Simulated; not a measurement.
# LaI2Ca3NP, PBE: a self-consistent calculation at fixed positions

Program: an electronic-structure code (development build), plane waves with its own PAW datasets. The cell is a stack of two films. It was generated, and needn't be a real material.

## Input

Lengths are in Å, energies in eV and positions fractional. Keys for the starting density, mixing and convergence are left out.

```yaml
crystal:
  lattice:
    - [4.258891, -0.019044, 0.009176]
    - [0.019044, -4.261596, -0.002599]
    - [0.025551, 0.007237, 12.082534]
  atoms:
    - { symbol: La, position: [0.266638, 0.957856, 0.241267] }
    - { symbol: I, position: [0.762984, 0.471116, 0.368108] }
    - { symbol: I, position: [0.781064, 0.481139, 0.101698] }
    - { symbol: Ca, position: [0.40388, 0.516189, 0.629313] }
    - { symbol: Ca, position: [0.936251, 0.529861, 0.865601] }
    - { symbol: Ca, position: [0.894319, 0.023884, 0.63797] }
    - { symbol: "N", position: [0.905888, 0.506384, 0.629123] }
    - { symbol: P, position: [0.402385, 0.012992, 0.863933] }
kpoints:
  mp_grid: { grid: [4, 4, 2], shift: [0.0, 0.0, 0.5] }
magnetization:
  spin_polarized: true
scf:
  occupations: { method: methfessel_paxton, width: 0.0115 }
hamiltonian:
  pseudopotentials: { kind: paw }
  xc: pbe
basis:
  ecutwfc: 420
```

## Result

- Free energy: -27871.1328 eV per cell, -3483.8916 eV per atom (its zero depends on the PAW datasets)
- Energy extrapolated to zero smearing: -27871.1328 eV per cell
- Valence electrons: 85
- k-points at the start of the run: 16
- Spin: collinear
- Total spin moment of the cell: about -0.5 μB

Electrons near each atom are the smooth valence density's integral over a sphere (radii in Å: La 1.40, I 1.40, Ca 1.40, N 1.02, P 1.39). The spheres may overlap, only waves up to 11 Å⁻¹ are summed, and the values aren't ionic charges. The spin moments are the program's own, from other spheres that don't overlap.

| Atom | Electrons | Spin moment, μB |
|---|---|---|
| La 1 | 8.17 | -0.10 |
| I 2 | 15.14 | -0.01 |
| I 3 | 15.16 | 0.00 |
| Ca 4 | 8.90 | -0.01 |
| Ca 5 | 8.48 | 0.00 |
| Ca 6 | 8.91 | -0.01 |
| N 7 | 4.93 | 0.01 |
| P 8 | 4.26 | 0.01 |

Long-wave Fourier components of the smooth valence density, as its integral over the cell times exp(-iG·r), in electrons:

| h k l | d, Å | Re | Im |
|---|---|---|---|
| 0 0 1 | 12.082 | -4.00 | -3.43 |
| 0 0 2 | 6.041 | -8.85 | -9.28 |
| 0 1 0 | 4.261 | -27.8 | -1.27 |
| 1 0 0 | 4.259 | 10.4 | 23.0 |
| 0 0 3 | 4.027 | 11.1 | 3.10 |
| 1 0 1 | 4.022 | 9.41 | 4.02 |
| 0 1 -1 | 4.020 | 1.10 | -3.78 |
| 0 1 1 | 4.017 | -2.13 | 6.13 |
| 1 0 -1 | 4.011 | -6.02 | -3.98 |
| 1 0 2 | 3.488 | 0.37 | 6.01 |
| 0 1 -2 | 3.484 | -6.99 | -1.17 |
| 0 1 2 | 3.480 | -7.35 | -1.85 |
| 1 0 -2 | 3.474 | -0.37 | 7.01 |
| 1 1 0 | 3.026 | 0.66 | -22.7 |

This state isn't known to be the ground state.
